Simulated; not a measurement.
# Si2Cu4N2S8, PBE: a self-consistent calculation at fixed positions

Program: an electronic-structure code (development build), plane waves with its own PAW datasets. The cell is a known structure type with other elements put in, at an estimated volume. It was generated, and needn't be a real material.

## Input

Lengths are in Å, energies in eV and positions fractional. Keys for the starting density, mixing and convergence are left out.

```yaml
crystal:
  lattice:
    - [7.448419, 0.0, 0.0]
    - [0.0, 6.365762, 0.0]
    - [0.0, 0.0, 6.094161]
  atoms:
    - { symbol: Si, position: [0.0, 0.3233, 0.0018] }
    - { symbol: Si, position: [0.5, 0.6767, 0.5018] }
    - { symbol: Cu, position: [0.25326, 0.17867, 0.4933] }
    - { symbol: Cu, position: [0.24674, 0.82133, 0.9933] }
    - { symbol: Cu, position: [0.74674, 0.17867, 0.4933] }
    - { symbol: Cu, position: [0.75326, 0.82133, 0.9933] }
    - { symbol: "N", position: [0.0, 0.6538, 0.505] }
    - { symbol: "N", position: [0.5, 0.3462, 0.005] }
    - { symbol: S, position: [0.23096, 0.16073, 0.12308] }
    - { symbol: S, position: [0.26904, 0.83927, 0.62308] }
    - { symbol: S, position: [0.76904, 0.16073, 0.12308] }
    - { symbol: S, position: [0.73096, 0.83927, 0.62308] }
    - { symbol: S, position: [0.0, 0.30609, 0.65144] }
    - { symbol: S, position: [0.5, 0.69391, 0.15144] }
    - { symbol: S, position: [0.0, 0.64227, 0.1092] }
    - { symbol: S, position: [0.5, 0.35773, 0.6092] }
kpoints:
  mp_grid: { grid: [3, 3, 3], shift: [0.0, 0.5, 0.0] }
magnetization:
  spin_polarized: false
scf:
  occupations: { method: fermi_dirac, width: 0.138 }
  lower_state_search: "off"
hamiltonian:
  pseudopotentials: { kind: paw }
  xc: pbe
basis:
  ecutwfc: 420
```

## Result

- Free energy: -35752.3694 eV per cell, -2234.5231 eV per atom (its zero depends on the PAW datasets)
- Energy extrapolated to zero smearing: -35752.1218 eV per cell
- Valence electrons: 142
- k-points at the start of the run: 8
- Spin: not polarised

Electrons near each atom are the smooth valence density's integral over a sphere (radii in Å: Si 1.40, Cu 1.40, N 1.02, S 1.32). The spheres may overlap, only waves up to 11 Å⁻¹ are summed, and the values aren't ionic charges.

| Atom | Electrons |
|---|---|
| Si 1 | 4.11 |
| Si 2 | 4.11 |
| Cu 3 | 18.81 |
| Cu 4 | 18.81 |
| Cu 5 | 18.81 |
| Cu 6 | 18.81 |
| N 7 | 4.19 |
| N 8 | 4.19 |
| S 9 | 5.42 |
| S 10 | 5.42 |
| S 11 | 5.42 |
| S 12 | 5.42 |
| S 13 | 5.44 |
| S 14 | 5.44 |
| S 15 | 5.43 |
| S 16 | 5.43 |

Long-wave Fourier components of the smooth valence density, as its integral over the cell times exp(-iG·r), in electrons:

| h k l | d, Å | Re | Im |
|---|---|---|---|
| 0 1 0 | 6.366 | 23.9 | 0.00 |
| 1 1 0 | 4.839 | 0.00 | 0.92 |
| 1 -1 0 | 4.839 | 0.00 | -0.92 |
| 1 0 1 | 4.717 | 0.64 | 0.36 |
| 1 0 -1 | 4.717 | 0.64 | -0.36 |
| 0 1 1 | 4.402 | -2.16 | 48.7 |
| 0 1 -1 | 4.402 | 2.16 | 48.7 |
| 1 1 1 | 3.790 | 2.03 | 0.04 |
| 1 1 -1 | 3.790 | 2.03 | -0.04 |
| 1 -1 1 | 3.790 | 2.03 | 0.04 |
| 1 -1 -1 | 3.790 | 2.03 | -0.04 |
| 2 0 0 | 3.724 | -52.1 | 0.00 |
| 2 1 0 | 3.215 | -42.4 | 0.00 |
| 2 -1 0 | 3.215 | -42.4 | 0.00 |

This state isn't known to be the ground state.
